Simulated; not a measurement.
# CrN, PBE +U: a self-consistent calculation at fixed positions

Program: an electronic-structure code (development build), plane waves with its own PAW datasets. The cell is a known structure type with other elements put in, at an estimated volume. It was generated, and needn't be a real material.

## Input

Lengths are in Å, energies in eV and positions fractional. Keys for the starting density, mixing and convergence are left out.

```yaml
crystal:
  lattice:
    - [0.0, 2.12420037, 2.12420037]
    - [2.12420037, 0.0, 2.12420037]
    - [2.12420037, 2.12420037, 0.0]
  atoms:
    - { symbol: Cr, position: [0.0, 0.0, 0.0], spin: 3.0 }
    - { symbol: "N", position: [0.5, 0.5, 0.5] }
kpoints:
  mp_grid: { grid: [7, 7, 7], shift: [0.0, 0.0, 0.0] }
magnetization:
  spin_polarized: true
scf:
  occupations: { method: gaussian, width: 0.016 }
hamiltonian:
  pseudopotentials: { kind: paw }
  xc: pbe
  hubbard:
    projectors: all-electron-ortho-atomic
    sites: [{ species: Cr, l: d, u_eff: 5.6 }]
basis:
  ecutwfc: 420
```

## Result

- Free energy: -3759.1027 eV per cell, -1879.5514 eV per atom (its zero depends on the PAW datasets)
- Energy extrapolated to zero smearing: -3759.1027 eV per cell
- Valence electrons: 19
- k-points at the start of the run: 20
- Spin: collinear
- Total spin moment of the cell: about 3.0 μB

Electrons near each atom are the smooth valence density's integral over a sphere (radii in Å: Cr 1.40, N 1.02). The spheres may overlap, only waves up to 11 Å⁻¹ are summed, and the values aren't ionic charges. The spin moments are the program's own, from other spheres that don't overlap.

| Atom | Electrons | Spin moment, μB |
|---|---|---|
| Cr 1 | 13.68 | 2.75 |
| N 2 | 4.99 | -0.25 |

Eigenvalues of the Hubbard occupation matrices (spin up; spin down):

- Cr 1 3d: 0.44 0.44 0.99 0.99 0.99; 0.07 0.07 0.07 0.22 0.22

Long-wave Fourier components of the smooth valence density, as its integral over the cell times exp(-iG·r), in electrons:

| h k l | d, Å | Re | Im |
|---|---|---|---|
| 0 0 1 | 2.453 | 5.21 | 0.00 |
| 0 1 0 | 2.453 | 5.21 | 0.00 |
| 1 0 0 | 2.453 | 5.21 | 0.00 |
| 1 1 1 | 2.453 | 5.21 | 0.00 |
| 0 1 1 | 2.124 | 9.37 | 0.00 |
| 1 0 1 | 2.124 | 9.37 | 0.00 |
| 1 1 0 | 2.124 | 9.37 | 0.00 |
| 0 1 -1 | 1.502 | 5.55 | 0.00 |
| 1 0 -1 | 1.502 | 5.55 | 0.00 |
| 1 1 2 | 1.502 | 5.55 | 0.00 |
| 1 2 1 | 1.502 | 5.55 | 0.00 |
| 1 -1 0 | 1.502 | 5.55 | 0.00 |
| 2 1 1 | 1.502 | 5.55 | 0.00 |
| 0 1 2 | 1.281 | 2.73 | 0.00 |

This state isn't known to be the ground state.
